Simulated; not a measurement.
# P8Cd4, r2SCAN: a self-consistent calculation at fixed positions

Program: an electronic-structure code (development build), plane waves with its own PAW datasets. The cell is strained, with displaced atoms. It was generated, and needn't be a real material.

## Input

Lengths are in Å, energies in eV and positions fractional. Keys for the starting density, mixing and convergence are left out.

```yaml
crystal:
  lattice:
    - [9.945121, 0.178938, -0.031718]
    - [0.097747, 5.427732, 0.142193]
    - [-0.016567, 0.135962, 5.26823]
  atoms:
    - { symbol: P, position: [0.995673, 0.231212, 0.936001] }
    - { symbol: P, position: [0.044818, 0.754732, 0.424129] }
    - { symbol: P, position: [0.488489, 0.729426, 0.479946] }
    - { symbol: P, position: [0.503621, 0.256365, 0.962309] }
    - { symbol: P, position: [0.138773, 0.416764, 0.616273] }
    - { symbol: P, position: [0.882324, 0.523721, 0.118951] }
    - { symbol: P, position: [0.371794, 0.949068, 0.09539] }
    - { symbol: P, position: [0.620929, 0.031162, 0.570052] }
    - { symbol: Cd, position: [0.139009, 0.071811, 0.322237] }
    - { symbol: Cd, position: [0.851866, 0.902138, 0.748063] }
    - { symbol: Cd, position: [0.343341, 0.587505, 0.726011] }
    - { symbol: Cd, position: [0.615036, 0.407771, 0.229298] }
kpoints:
  mp_grid: { grid: [2, 4, 4], shift: [0.0, 0.5, 0.0] }
magnetization:
  spin_polarized: false
scf:
  occupations: { method: fermi_dirac }
  lower_state_search: "off"
hamiltonian:
  pseudopotentials: { kind: paw }
  xc: r2scan
basis:
  ecutwfc: 500
```

## Result

- Free energy: -39141.4073 eV per cell, -3261.7839 eV per atom (its zero depends on the PAW datasets)
- Energy extrapolated to zero smearing: -39141.4038 eV per cell
- Valence electrons: 120
- k-points at the start of the run: 16
- Spin: not polarised

Electrons near each atom are the smooth valence density's integral over a sphere (radii in Å: P 1.39, Cd 1.40). The spheres may overlap, only waves up to 11 Å⁻¹ are summed, and the values aren't ionic charges.

| Atom | Electrons |
|---|---|
| P 1 | 4.61 |
| P 2 | 5.03 |
| P 3 | 4.99 |
| P 4 | 5.09 |
| P 5 | 4.72 |
| P 6 | 4.40 |
| P 7 | 4.40 |
| P 8 | 4.46 |
| Cd 9 | 19.22 |
| Cd 10 | 18.75 |
| Cd 11 | 19.20 |
| Cd 12 | 19.16 |

Long-wave Fourier components of the smooth valence density, as the integral over the cell of the density times exp(-iG·r), in electrons:

| h k l | d, Å | Re | Im |
|---|---|---|---|
| 1 0 0 | 9.940 | -1.55 | -4.52 |
| 0 1 0 | 5.420 | 0.72 | 1.20 |
| 0 0 1 | 5.263 | -8.36 | 1.32 |
| 2 0 0 | 4.970 | 0.64 | -2.84 |
| 1 1 0 | 4.832 | 29.5 | 4.19 |
| 1 -1 0 | 4.687 | 27.5 | -0.15 |
| 1 0 -1 | 4.666 | -4.42 | 6.51 |
| 1 0 1 | 4.636 | -4.17 | 12.7 |
| 0 1 1 | 3.878 | -32.4 | -7.17 |
| 2 1 0 | 3.731 | -34.9 | -7.08 |
| 0 1 -1 | 3.681 | 20.2 | -6.49 |
| 1 1 1 | 3.638 | -40.8 | -4.46 |
| 2 0 -1 | 3.627 | 54.1 | 20.5 |
| 2 0 1 | 3.599 | -48.0 | 1.29 |

This state isn't known to be the ground state.
